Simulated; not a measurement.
# CaTiO3, r2SCAN with spin-orbit coupling: a self-consistent calculation at fixed positions

Program: an electronic-structure code (development build), plane waves with its own PAW datasets. The cell matches entry 1011210 of the Crystallography Open Database, at 0.987 times its volume per atom.

## Input

Lengths are in Å, energies in eV and positions fractional. Keys for the starting density, mixing and convergence are left out.

```yaml
crystal:
  lattice:
    - [2.639717, 2.671581, 0.0]
    - [2.639717, -2.671581, 0.0]
    - [0.0, 0.0, -3.760925]
  atoms:
    - { symbol: Ca, position: [0.5, 0.5, 0.0] }
    - { symbol: Ti, position: [0.0, 0.0, 0.5], spin: 1, spin_axis: [0.0, 0.0, -1.0] }
    - { symbol: O, position: [0.0, 0.0, 0.0] }
    - { symbol: O, position: [0.5, 0.0, 0.5] }
    - { symbol: O, position: [0.0, 0.5, 0.5] }
kpoints:
  mp_grid: { grid: [5, 5, 5], shift: [0.0, 0.0, 0.0] }
magnetization:
  noncollinear: true
  spin_orbit: true
scf:
  occupations: { method: fermi_dirac }
hamiltonian:
  pseudopotentials: { kind: paw_fr }
  xc: r2scan
basis:
  ecutwfc: 500
```

## Result

- Free energy: -6039.2574 eV per cell, -1207.8515 eV per atom (its zero depends on the PAW datasets)
- Energy extrapolated to zero smearing: -6039.2574 eV per cell
- Valence electrons: 40
- k-points at the start of the run: 27
- Spin: spinor wavefunctions, with every site's spin moment under 0.01 μB

Electrons near each atom are the smooth valence density's integral over a sphere (radii in Å: Ca 1.40, Ti 1.40, O 0.95). The spheres may overlap, only waves up to 11 Å⁻¹ are summed, and the values aren't ionic charges.

| Atom | Electrons |
|---|---|
| Ca 1 | 8.40 |
| Ti 2 | 12.83 |
| O 3 | 5.85 |
| O 4 | 5.85 |
| O 5 | 5.85 |

Long-wave Fourier components of the smooth valence density, as the integral over the cell of the density times exp(-iG·r), in electrons:

| h k l | d, Å | Re | Im |
|---|---|---|---|
| 0 0 1 | 3.761 | -6.85 | 0.00 |
| 0 1 0 | 3.756 | 6.84 | 0.00 |
| 1 0 0 | 3.756 | 6.84 | 0.00 |
| 1 -1 0 | 2.672 | 7.34 | 0.00 |
| 0 1 1 | 2.657 | -7.30 | 0.00 |
| 0 1 -1 | 2.657 | -7.30 | 0.00 |
| 1 0 1 | 2.657 | -7.30 | 0.00 |
| 1 0 -1 | 2.657 | -7.30 | 0.00 |
| 1 1 0 | 2.640 | 7.26 | 0.00 |
| 1 -1 1 | 2.178 | 9.04 | 0.00 |
| 1 -1 -1 | 2.178 | 9.04 | 0.00 |
| 1 1 1 | 2.161 | 8.94 | 0.00 |
| 1 1 -1 | 2.161 | 8.94 | 0.00 |
| 0 0 2 | 1.881 | 16.0 | 0.00 |

This state isn't known to be the ground state.
